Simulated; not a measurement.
# BeTe, LDA: a self-consistent calculation at fixed positions

Program: an electronic-structure code (development build), plane waves with its own PAW datasets. The cell matches entry 9008838 of the Crystallography Open Database, at 1.025 times its volume per atom.

## Input

Lengths are in Å, energies in eV and positions fractional. Keys for the starting density, mixing and convergence are left out.

```yaml
crystal:
  lattice:
    - [0.0, 2.79319086, 2.79319086]
    - [2.79319086, 0.0, 2.79319086]
    - [2.79319086, 2.79319086, 0.0]
  atoms:
    - { symbol: Be, position: [0.0, 0.0, 0.0] }
    - { symbol: Te, position: [0.25, 0.25, 0.25] }
kpoints:
  mp_grid: { grid: [6, 6, 6], shift: [0.0, 0.0, 0.0] }
magnetization:
  spin_polarized: false
scf:
  occupations: { method: fermi_dirac, width: 0.1496 }
  lower_state_search: "off"
hamiltonian:
  pseudopotentials: { kind: paw }
  xc: lda
basis:
  ecutwfc: 420
```

## Result

- Free energy: -6916.1428 eV per cell, -3458.0714 eV per atom (its zero depends on the PAW datasets)
- Energy extrapolated to zero smearing: -6916.1427 eV per cell
- Valence electrons: 18
- k-points at the start of the run: 16
- Spin: not polarised

Electrons near each atom are the smooth valence density's integral over a sphere (radii in Å: Be 1.31, Te 1.40). The spheres may overlap, only waves up to 11 Å⁻¹ are summed, and the values aren't ionic charges.

| Atom | Electrons |
|---|---|
| Be 1 | 1.97 |
| Te 2 | 14.33 |

Long-wave Fourier components of the smooth valence density, as its integral over the cell times exp(-iG·r), in electrons:

| h k l | d, Å | Re | Im |
|---|---|---|---|
| 1 1 1 | 3.225 | 0.67 | 10.0 |
| 0 0 1 | 3.225 | 0.67 | -10.0 |
| 0 1 0 | 3.225 | 0.67 | -10.0 |
| 1 0 0 | 3.225 | 0.67 | -10.0 |
| 0 1 1 | 2.793 | -8.39 | 0.00 |
| 1 0 1 | 2.793 | -8.39 | 0.00 |
| 1 1 0 | 2.793 | -8.39 | 0.00 |
| 1 1 2 | 1.975 | 5.90 | 0.00 |
| 1 2 1 | 1.975 | 5.90 | 0.00 |
| 1 -1 0 | 1.975 | 5.90 | 0.00 |
| 2 1 1 | 1.975 | 5.90 | 0.00 |
| 0 1 -1 | 1.975 | 5.90 | 0.00 |
| 1 0 -1 | 1.975 | 5.90 | 0.00 |
| 0 1 2 | 1.684 | -0.09 | 4.59 |

This state isn't known to be the ground state.
